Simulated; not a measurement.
# TiF6C, a composed functional +U: a self-consistent calculation at fixed positions

Program: an electronic-structure code (development build), plane waves with its own PAW datasets. The cell is a known structure type with other elements put in, at an estimated volume. It was generated, and needn't be a real material.

## Input

Lengths are in Å, energies in eV and positions fractional. Keys for the starting density, mixing and convergence are left out.

```yaml
crystal:
  lattice:
    - [0.0, 3.919015, 3.919015]
    - [3.919015, 0.0, 3.919015]
    - [3.919015, 3.919015, 0.0]
  atoms:
    - { symbol: Ti, position: [0.5, 0.5, 0.5] }
    - { symbol: F, position: [0.24318, 0.24318, 0.75682] }
    - { symbol: F, position: [0.75682, 0.75682, 0.24318] }
    - { symbol: F, position: [0.75682, 0.24318, 0.24318] }
    - { symbol: F, position: [0.24318, 0.75682, 0.75682] }
    - { symbol: F, position: [0.24318, 0.75682, 0.24318] }
    - { symbol: F, position: [0.75682, 0.24318, 0.75682] }
    - { symbol: C, position: [0.0, 0.0, 0.0] }
kpoints:
  mp_grid: { grid: [4, 4, 4], shift: [0.0, 0.0, 0.0] }
magnetization:
  spin_polarized: false
scf:
  occupations: { method: fermi_dirac }
  lower_state_search: "off"
hamiltonian:
  pseudopotentials: { kind: paw }
  xc: { exchange: pbe, correlation: vwn5 }
  hubbard:
    projectors: all-electron-ortho-atomic
    sites: [{ species: C, l: p, u_eff: 1.62 }]
basis:
  ecutwfc: 420
```

## Result

- Free energy: -7682.6698 eV per cell, -960.3337 eV per atom (its zero depends on the PAW datasets)
- Energy extrapolated to zero smearing: -7682.6697 eV per cell
- Valence electrons: 58
- k-points at the start of the run: 8
- Spin: not polarised

Electrons near each atom are the smooth valence density's integral over a sphere (radii in Å: Ti 1.40, F 0.96, C 1.06). The spheres may overlap, only waves up to 11 Å⁻¹ are summed, and the values aren't ionic charges.

| Atom | Electrons |
|---|---|
| Ti 1 | 11.01 |
| F 2 | 6.66 |
| F 3 | 6.66 |
| F 4 | 6.66 |
| F 5 | 6.66 |
| F 6 | 6.66 |
| F 7 | 6.66 |
| C 8 | 2.86 |

Eigenvalues of the Hubbard occupation matrices (for one spin):

- C 8 2p: 0.24 0.24 0.24

Long-wave Fourier components of the smooth valence density, as its integral over the cell times exp(-iG·r), in electrons:

| h k l | d, Å | Re | Im |
|---|---|---|---|
| 0 1 0 | 4.525 | -4.59 | 0.00 |
| 1 0 0 | 4.525 | -4.59 | 0.00 |
| 0 0 1 | 4.525 | -4.59 | 0.00 |
| 1 1 1 | 4.525 | -4.59 | 0.00 |
| 1 1 0 | 3.919 | 22.8 | 0.00 |
| 0 1 1 | 3.919 | 22.8 | 0.00 |
| 1 0 1 | 3.919 | 22.8 | 0.00 |
| 1 -1 0 | 2.771 | -2.09 | 0.00 |
| 0 1 -1 | 2.771 | -2.09 | 0.00 |
| 1 0 -1 | 2.771 | -2.09 | 0.00 |
| 1 2 1 | 2.771 | -2.09 | 0.00 |
| 2 1 1 | 2.771 | -2.09 | 0.00 |
| 1 1 2 | 2.771 | -2.09 | 0.00 |
| 0 2 1 | 2.363 | -4.81 | 0.00 |

This state isn't known to be the ground state.
